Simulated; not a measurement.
# C4O8, a composed functional: a self-consistent calculation at fixed positions

Program: an electronic-structure code (development build), plane waves with its own PAW datasets. The cell is strained, with displaced atoms. It was generated, and needn't be a real material.

## Input

Lengths are in Å, energies in eV and positions fractional. Keys for the starting density, mixing and convergence are left out.

```yaml
crystal:
  lattice:
    - [5.65248984, -0.006351, -0.00033622]
    - [-0.006351, 5.63586074, 0.00394868]
    - [-0.00033622, 0.00394868, 5.6422826]
  atoms:
    - { symbol: C, position: [0.99930509, 0.99422032, 0.99516418] }
    - { symbol: C, position: [0.5028605, 0.00027506, 0.48684491] }
    - { symbol: C, position: [0.50578454, 0.50864585, 0.00171271] }
    - { symbol: C, position: [0.99919448, 0.50852783, 0.49580335] }
    - { symbol: O, position: [0.09664857, 0.11150007, 0.09996717] }
    - { symbol: O, position: [0.39099136, 0.88776486, 0.61210888] }
    - { symbol: O, position: [0.60398285, 0.38833453, 0.87952098] }
    - { symbol: O, position: [0.88082155, 0.61314093, 0.39147432] }
    - { symbol: O, position: [0.887284, 0.88302803, 0.90522048] }
    - { symbol: O, position: [0.60629526, 0.10920789, 0.39928783] }
    - { symbol: O, position: [0.38320478, 0.61178547, 0.11766675] }
    - { symbol: O, position: [0.09549442, 0.38649347, 0.6061863] }
kpoints:
  mp_grid: { grid: [3, 3, 3], shift: [0.5, 0.0, 0.5] }
magnetization:
  spin_polarized: false
scf:
  occupations: { method: fermi_dirac }
  lower_state_search: "off"
hamiltonian:
  pseudopotentials: { kind: paw }
  xc: { exchange: r2scan, correlation: pbe }
basis:
  ecutwfc: 500
```

## Result

- Free energy: -5544.7803 eV per cell, -462.0650 eV per atom (its zero depends on the PAW datasets)
- Energy extrapolated to zero smearing: -5544.7803 eV per cell
- Valence electrons: 64
- k-points at the start of the run: 14
- Spin: not polarised

Electrons near each atom are the smooth valence density's integral over a sphere (radii in Å: C 1.06, O 0.95). The spheres may overlap, only waves up to 11 Å⁻¹ are summed, and the values aren't ionic charges.

| Atom | Electrons |
|---|---|
| C 1 | 7.53 |
| C 2 | 7.23 |
| C 3 | 6.51 |
| C 4 | 7.04 |
| O 5 | 6.34 |
| O 6 | 6.13 |
| O 7 | 6.15 |
| O 8 | 6.27 |
| O 9 | 6.38 |
| O 10 | 6.46 |
| O 11 | 6.15 |
| O 12 | 6.25 |

Long-wave Fourier components of the smooth valence density, as its integral over the cell times exp(-iG·r), in electrons:

| h k l | d, Å | Re | Im |
|---|---|---|---|
| 1 0 0 | 5.652 | 0.27 | 0.81 |
| 0 0 1 | 5.642 | -0.15 | -0.04 |
| 0 1 0 | 5.636 | 0.03 | 0.69 |
| 1 -1 0 | 3.995 | -0.08 | 0.15 |
| 1 0 -1 | 3.994 | 1.00 | -0.06 |
| 1 0 1 | 3.993 | 0.89 | -0.59 |
| 0 1 1 | 3.990 | 1.22 | 0.37 |
| 1 1 0 | 3.986 | -0.07 | -0.30 |
| 0 1 -1 | 3.985 | -0.19 | 0.40 |
| 1 -1 -1 | 3.262 | 25.6 | 0.73 |
| 1 -1 1 | 3.259 | 27.0 | 0.20 |
| 1 1 1 | 3.257 | 26.3 | 0.66 |
| 1 1 -1 | 3.255 | 25.2 | 0.61 |
| 2 0 0 | 2.826 | 15.1 | 0.55 |

This state isn't known to be the ground state.
